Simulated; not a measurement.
# CrCaF6, r2SCAN +U: a self-consistent calculation at fixed positions

Program: an electronic-structure code (development build), plane waves with its own PAW datasets. The cell is a slab in vacuum. It was generated, and needn't be a real material.

## Input

Lengths are in Å, energies in eV and positions fractional. Keys for the starting density, mixing and convergence are left out.

```yaml
crystal:
  lattice:
    - [5.40444, 0.0, 0.0]
    - [2.766514, -4.620613, 0.0]
    - [0.0, 0.0, 13.352131]
  atoms:
    - { symbol: Cr, position: [0.953916, 0.941231, 0.044196], spin: 3.0 }
    - { symbol: Ca, position: [0.299411, 0.245975, 0.213936] }
    - { symbol: F, position: [0.39573, 0.843621, 0.305713] }
    - { symbol: F, position: [0.926206, 0.569994, 0.328737] }
    - { symbol: F, position: [0.611372, 0.337213, 0.331082] }
    - { symbol: F, position: [0.223338, 0.647306, 0.112193] }
    - { symbol: F, position: [0.662318, 0.924681, 0.131466] }
    - { symbol: F, position: [0.017669, 0.228482, 0.130292] }
kpoints:
  mp_grid: { grid: [4, 4, 1], shift: [0.5, 0.0, 0.0] }
magnetization:
  spin_polarized: true
scf:
  occupations: { method: fermi_dirac }
hamiltonian:
  pseudopotentials: { kind: paw }
  xc: r2scan
  hubbard:
    projectors: all-electron-ortho-atomic
    sites: [{ species: Cr, l: d, u: 3.41, j: 0.47 }]
basis:
  ecutwfc: 500
```

## Result

- Free energy: -10060.1832 eV per cell, -1257.5229 eV per atom (its zero depends on the PAW datasets)
- Energy extrapolated to zero smearing: -10060.1596 eV per cell
- Valence electrons: 66
- k-points at the start of the run: 8
- Spin: collinear
- Total spin moment of the cell: about 2.0 μB

Electrons near each atom are the smooth valence density's integral over a sphere (radii in Å: Cr 1.40, Ca 1.40, F 0.96). The spheres may overlap, only waves up to 11 Å⁻¹ are summed, and the values aren't ionic charges. The spin moments are the program's own, from other spheres that don't overlap.

| Atom | Electrons | Spin moment, μB |
|---|---|---|
| Cr 1 | 13.42 | 2.76 |
| Ca 2 | 8.74 | 0.00 |
| F 3 | 6.48 | -0.54 |
| F 4 | 6.42 | -0.66 |
| F 5 | 6.39 | -0.72 |
| F 6 | 6.78 | 0.01 |
| F 7 | 6.74 | -0.01 |
| F 8 | 6.78 | 0.00 |

Eigenvalues of the Hubbard occupation matrices (spin up; spin down):

- Cr 1 3d: 0.17 0.94 0.96 0.98 0.98; 0.03 0.05 0.05 0.06 0.13

Long-wave Fourier components of the smooth valence density, as its integral over the cell times exp(-iG·r), in electrons:

| h k l | d, Å | Re | Im |
|---|---|---|---|
| 0 0 1 | 13.352 | 20.6 | -46.6 |
| 0 0 2 | 6.676 | -9.27 | -15.0 |
| 1 1 0 | 4.693 | 0.94 | 5.98 |
| 1 0 0 | 4.637 | 8.50 | -2.32 |
| 0 1 0 | 4.621 | 7.94 | 1.16 |
| 0 0 3 | 4.451 | 7.41 | -12.4 |
| 1 1 1 | 4.428 | 6.72 | 14.9 |
| 1 1 -1 | 4.428 | 6.19 | 4.35 |
| 1 0 1 | 4.380 | 10.0 | -1.85 |
| 1 0 -1 | 4.380 | 17.9 | -2.31 |
| 0 1 1 | 4.367 | 12.1 | 2.48 |
| 0 1 -1 | 4.367 | 16.9 | 4.21 |
| 1 1 2 | 3.840 | 21.9 | 7.76 |
| 1 1 -2 | 3.840 | 5.81 | 8.87 |

This state isn't known to be the ground state.
